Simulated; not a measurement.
# Ag2O4Fe2, PBE +U: a self-consistent calculation at fixed positions

Program: an electronic-structure code (development build), plane waves with its own PAW datasets. The cell is strained, with displaced atoms. It was generated, and needn't be a real material.

## Input

Lengths are in Å, energies in eV and positions fractional. Keys for the starting density, mixing and convergence are left out.

```yaml
crystal:
  lattice:
    - [4.467807, 2.585634, -0.009747]
    - [-1.468731, 2.550061, 0.013893]
    - [-1.503101, 0.862884, 6.002964]
  atoms:
    - { symbol: Ag, position: [0.99946, 0.987679, 6.6e-05] }
    - { symbol: Ag, position: [0.506494, 0.495974, 0.001182] }
    - { symbol: O, position: [0.056361, 0.846791, 0.330124] }
    - { symbol: O, position: [0.558779, 0.33645, 0.329407] }
    - { symbol: O, position: [0.441374, 0.670054, 0.6669] }
    - { symbol: O, position: [0.945861, 0.170715, 0.664864] }
    - { symbol: Fe, position: [0.25158, 0.251719, 0.49952] }
    - { symbol: Fe, position: [0.744684, 0.765744, 0.495029] }
kpoints:
  mp_grid: { grid: [4, 6, 3], shift: [0.5, 0.0, 0.5] }
magnetization:
  spin_polarized: true
scf:
  occupations: { method: fermi_dirac }
hamiltonian:
  pseudopotentials: { kind: paw }
  xc: pbe
  hubbard:
    projectors: all-electron-ortho-atomic
    sites: [{ species: Fe, l: d, u_eff: 5.34 }]
basis:
  ecutwfc: 420
```

## Result

- Free energy: -26403.5265 eV per cell, -3300.4408 eV per atom (its zero depends on the PAW datasets)
- Energy extrapolated to zero smearing: -26403.5263 eV per cell
- Valence electrons: 94
- k-points at the start of the run: 36
- Spin: collinear
- Total spin moment of the cell: about 0.0 μB

Electrons near each atom are the smooth valence density's integral over a sphere (radii in Å: Ag 1.40, O 0.95, Fe 1.40). The spheres may overlap, only waves up to 11 Å⁻¹ are summed, and the values aren't ionic charges. The spin moments are the program's own, from other spheres that don't overlap.

| Atom | Electrons | Spin moment, μB |
|---|---|---|
| Ag 1 | 18.34 | 0.00 |
| Ag 2 | 18.36 | 0.00 |
| O 3 | 5.80 | 0.09 |
| O 4 | 5.82 | -0.10 |
| O 5 | 5.80 | 0.09 |
| O 6 | 5.79 | -0.08 |
| Fe 7 | 16.11 | 3.88 |
| Fe 8 | 16.10 | -3.85 |

Long-wave Fourier components of the smooth valence density, as its integral over the cell times exp(-iG·r), in electrons:

| h k l | d, Å | Re | Im |
|---|---|---|---|
| 0 0 1 | 5.994 | -5.76 | -0.77 |
| 1 0 0 | 5.107 | -0.48 | 0.64 |
| 1 0 -1 | 4.201 | -0.11 | 0.59 |
| 1 0 1 | 3.635 | 0.97 | 0.77 |
| 0 0 2 | 2.997 | 38.4 | 0.31 |
| 0 1 1 | 2.864 | -0.99 | 0.62 |
| 0 1 0 | 2.852 | 1.14 | 0.41 |
| 1 0 -2 | 2.767 | 0.35 | 0.45 |
| 2 0 0 | 2.554 | 13.8 | -1.39 |
| 1 -1 -1 | 2.532 | 13.9 | -2.19 |
| 1 1 0 | 2.531 | 14.0 | 1.07 |
| 2 0 -1 | 2.483 | 44.3 | -0.65 |
| 1 1 1 | 2.465 | 43.4 | 0.03 |
| 1 -1 0 | 2.450 | 43.4 | -0.08 |

This state isn't known to be the ground state.
